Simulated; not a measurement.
# Pd2Si2LaN, r2SCAN with spin-orbit coupling: a self-consistent calculation at fixed positions

Program: an electronic-structure code (development build), plane waves with its own PAW datasets. The cell is a crystal's, with a point defect. It was generated, and needn't be a real material.

## Input

Lengths are in Å, energies in eV and positions fractional. Keys for the starting density, mixing and convergence are left out.

```yaml
crystal:
  lattice:
    - [-0.104625, 4.434907, -0.012961]
    - [4.4414, -0.104625, 0.005624]
    - [2.161882, 2.180134, -5.108656]
  atoms:
    - { symbol: Pd, position: [0.737695, 0.191939, 0.535012], spin: 1, spin_axis: [-0.02358, 0.99972, -0.00292] }
    - { symbol: Pd, position: [0.285329, 0.729811, 0.465045], spin: 1, spin_axis: [-0.02358, 0.99972, -0.00292] }
    - { symbol: Si, position: [0.327465, 0.377662, 0.249169] }
    - { symbol: Si, position: [0.628972, 0.621078, 0.755985] }
    - { symbol: La, position: [0.021673, 0.9901, 0.000692] }
    - { symbol: "N", position: [0.847703, 0.787177, 0.46294] }
kpoints:
  mp_grid: { grid: [5, 5, 4], shift: [0.5, 0.0, 0.5] }
magnetization:
  noncollinear: true
  spin_orbit: true
scf:
  occupations: { method: cold, width: 0.0137 }
hamiltonian:
  pseudopotentials: { kind: paw_fr }
  xc: r2scan
basis:
  ecutwfc: 500
```

## Result

- Free energy: -21871.1164 eV per cell, -3645.1861 eV per atom (its zero depends on the PAW datasets)
- Energy extrapolated to zero smearing: -21871.1164 eV per cell
- Valence electrons: 60
- k-points at the start of the run: 100
- Spin: spinor wavefunctions, with every site's spin moment under 0.01 μB

Electrons near each atom are the smooth valence density's integral over a sphere (radii in Å: Pd 1.40, Si 1.40, La 1.40, N 1.02). The spheres may overlap, only waves up to 11 Å⁻¹ are summed, and the values aren't ionic charges.

| Atom | Electrons |
|---|---|
| Pd 1 | 17.60 |
| Pd 2 | 17.64 |
| Si 3 | 3.47 |
| Si 4 | 4.81 |
| La 5 | 8.23 |
| N 6 | 5.29 |

Long-wave Fourier components of the smooth valence density, as its integral over the cell times exp(-iG·r), in electrons:

| h k l | d, Å | Re | Im |
|---|---|---|---|
| 0 0 1 | 5.105 | -26.6 | -1.10 |
| 1 0 1 | 4.073 | -0.78 | -4.91 |
| 0 1 0 | 4.073 | 7.32 | 5.10 |
| 0 1 1 | 4.066 | 5.98 | -2.97 |
| 1 0 0 | 4.056 | 1.76 | 2.46 |
| 1 -1 0 | 3.212 | -13.2 | 5.88 |
| 1 1 1 | 3.064 | -14.2 | -6.18 |
| 1 -1 1 | 2.726 | 20.4 | -6.82 |
| 1 -1 -1 | 2.712 | 20.1 | -5.37 |
| 1 0 2 | 2.707 | 10.6 | 2.20 |
| 0 1 -1 | 2.704 | -4.03 | -4.26 |
| 0 1 2 | 2.697 | -3.05 | 1.49 |
| 1 0 -1 | 2.692 | 9.67 | -2.83 |
| 1 1 2 | 2.630 | 20.5 | 4.46 |

This state isn't known to be the ground state.
